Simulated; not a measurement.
# EuSmGe3, a composed functional: a self-consistent calculation at fixed positions

Program: an electronic-structure code (development build), plane waves with its own PAW datasets. The cell is a known structure type with other elements put in, at an estimated volume. It was generated, and needn't be a real material.

## Input

Lengths are in Å, energies in eV and positions fractional. Keys for the starting density, mixing and convergence are left out.

```yaml
crystal:
  lattice:
    - [0.0, 4.517653, 0.0]
    - [4.517653, 0.0, 0.0]
    - [2.258827, 2.258827, -5.669634]
  atoms:
    - { symbol: Eu, position: [0.1352, 0.1352, 0.7296] }
    - { symbol: Sm, position: [0.52181, 0.52181, 0.95638] }
    - { symbol: Ge, position: [0.884, 0.384, 0.232] }
    - { symbol: Ge, position: [0.384, 0.884, 0.232] }
    - { symbol: Ge, position: [0.75099, 0.75099, 0.49802] }
kpoints:
  mp_grid: { grid: [4, 4, 3], shift: [0.0, 0.0, 0.0] }
magnetization:
  spin_polarized: false
scf:
  occupations: { method: fermi_dirac }
  lower_state_search: "off"
hamiltonian:
  pseudopotentials: { kind: paw }
  xc: { exchange: b88, correlation: none }
basis:
  ecutwfc: 420
```

## Result

- Free energy: -29650.6817 eV per cell, -5930.1363 eV per atom (its zero depends on the PAW datasets)
- Energy extrapolated to zero smearing: -29650.1941 eV per cell
- Valence electrons: 75
- k-points at the start of the run: 17
- Spin: not polarised

Electrons near each atom are the smooth valence density's integral over a sphere (radii in Å: Eu 1.40, Sm 1.40, Ge 1.40). The spheres may overlap, only waves up to 11 Å⁻¹ are summed, and the values aren't ionic charges.

| Atom | Electrons |
|---|---|
| Eu 1 | 14.73 |
| Sm 2 | 14.08 |
| Ge 3 | 13.00 |
| Ge 4 | 13.00 |
| Ge 5 | 13.03 |

Long-wave Fourier components of the smooth valence density, as its integral over the cell times exp(-iG·r), in electrons:

| h k l | d, Å | Re | Im |
|---|---|---|---|
| 0 0 1 | 5.670 | 1.25 | -7.35 |
| 0 1 0 | 4.197 | -3.15 | 3.71 |
| 1 0 0 | 4.197 | -3.15 | 3.71 |
| 0 1 1 | 4.197 | -3.15 | -3.71 |
| 1 0 1 | 4.197 | -3.15 | -3.71 |
| 1 1 1 | 3.195 | 9.22 | 0.00 |
| 1 -1 0 | 3.195 | 9.22 | 0.00 |
| 0 1 2 | 2.899 | -15.5 | 11.4 |
| 0 1 -1 | 2.899 | -15.5 | -11.4 |
| 1 0 2 | 2.899 | -15.5 | 11.4 |
| 1 0 -1 | 2.899 | -15.5 | -11.4 |
| 0 0 2 | 2.835 | -10.8 | -2.27 |
| 1 1 0 | 2.783 | -4.81 | -29.3 |
| 1 1 2 | 2.783 | -4.81 | 29.3 |

A later search on this cell and these settings reached a state 7.3 meV per atom lower, so the state above isn't the ground state.
